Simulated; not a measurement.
# Ir5Zr2, a composed functional: a self-consistent calculation at fixed positions

Program: an electronic-structure code (development build), plane waves with its own PAW datasets. The cell is a crystal's, with a point defect. It was generated, and needn't be a real material.

## Input

Lengths are in Å, energies in eV and positions fractional. Keys for the starting density, mixing and convergence are left out.

```yaml
crystal:
  lattice:
    - [3.97084, 0.193016, -4.006204]
    - [0.057836, 3.906241, -0.135179]
    - [3.970181, -0.077343, 4.005544]
  atoms:
    - { symbol: Ir, position: [0.198037, 0.447054, 0.736771] }
    - { symbol: Ir, position: [0.74184, 0.47508, 0.254661] }
    - { symbol: Ir, position: [0.532872, 0.052275, 0.991285] }
    - { symbol: Ir, position: [0.24032, 0.443138, 0.241819] }
    - { symbol: Ir, position: [0.726977, 0.489574, 0.732561] }
    - { symbol: Zr, position: [0.992775, 0.960675, 0.97195] }
    - { symbol: Zr, position: [0.47894, 0.033346, 0.526117] }
kpoints:
  mp_grid: { grid: [3, 5, 3], shift: [0.5, 0.5, 0.5] }
magnetization:
  spin_polarized: false
scf:
  occupations: { method: fermi_dirac }
  lower_state_search: "off"
hamiltonian:
  pseudopotentials: { kind: paw }
  xc: { exchange: rpbe, correlation: lda }
basis:
  ecutwfc: 420
```

## Result

- Free energy: -68664.8747 eV per cell, -9809.2678 eV per atom (its zero depends on the PAW datasets)
- Energy extrapolated to zero smearing: -68664.7605 eV per cell
- Valence electrons: 109
- k-points at the start of the run: 23
- Spin: not polarised

Electrons near each atom are the smooth valence density's integral over a sphere (radii in Å: Ir 1.40, Zr 1.40). The spheres may overlap, only waves up to 11 Å⁻¹ are summed, and the values aren't ionic charges.

| Atom | Electrons |
|---|---|
| Ir 1 | 16.22 |
| Ir 2 | 16.05 |
| Ir 3 | 16.29 |
| Ir 4 | 16.09 |
| Ir 5 | 16.24 |
| Zr 6 | 10.34 |
| Zr 7 | 10.45 |

Long-wave Fourier components of the smooth valence density, as its integral over the cell times exp(-iG·r), in electrons:

| h k l | d, Å | Re | Im |
|---|---|---|---|
| 0 0 1 | 5.638 | 11.9 | 3.92 |
| 1 0 0 | 5.630 | -11.3 | 2.76 |
| 1 0 -1 | 3.999 | 3.58 | 1.06 |
| 1 0 1 | 3.969 | 2.51 | 4.02 |
| 0 1 0 | 3.898 | -20.9 | -14.8 |
| 1 1 0 | 3.314 | -16.3 | 5.27 |
| 0 1 -1 | 3.248 | 13.0 | -2.90 |
| 0 1 1 | 3.166 | 10.5 | 2.21 |
| 1 -1 0 | 3.106 | -7.12 | -4.85 |
| 1 1 -1 | 2.892 | 2.17 | 9.64 |
| 1 1 1 | 2.823 | 3.04 | 4.64 |
| 0 0 2 | 2.819 | -17.3 | -2.83 |
| 2 0 0 | 2.815 | -15.6 | -12.3 |
| 1 -1 1 | 2.741 | 1.18 | -0.74 |

This state isn't known to be the ground state.
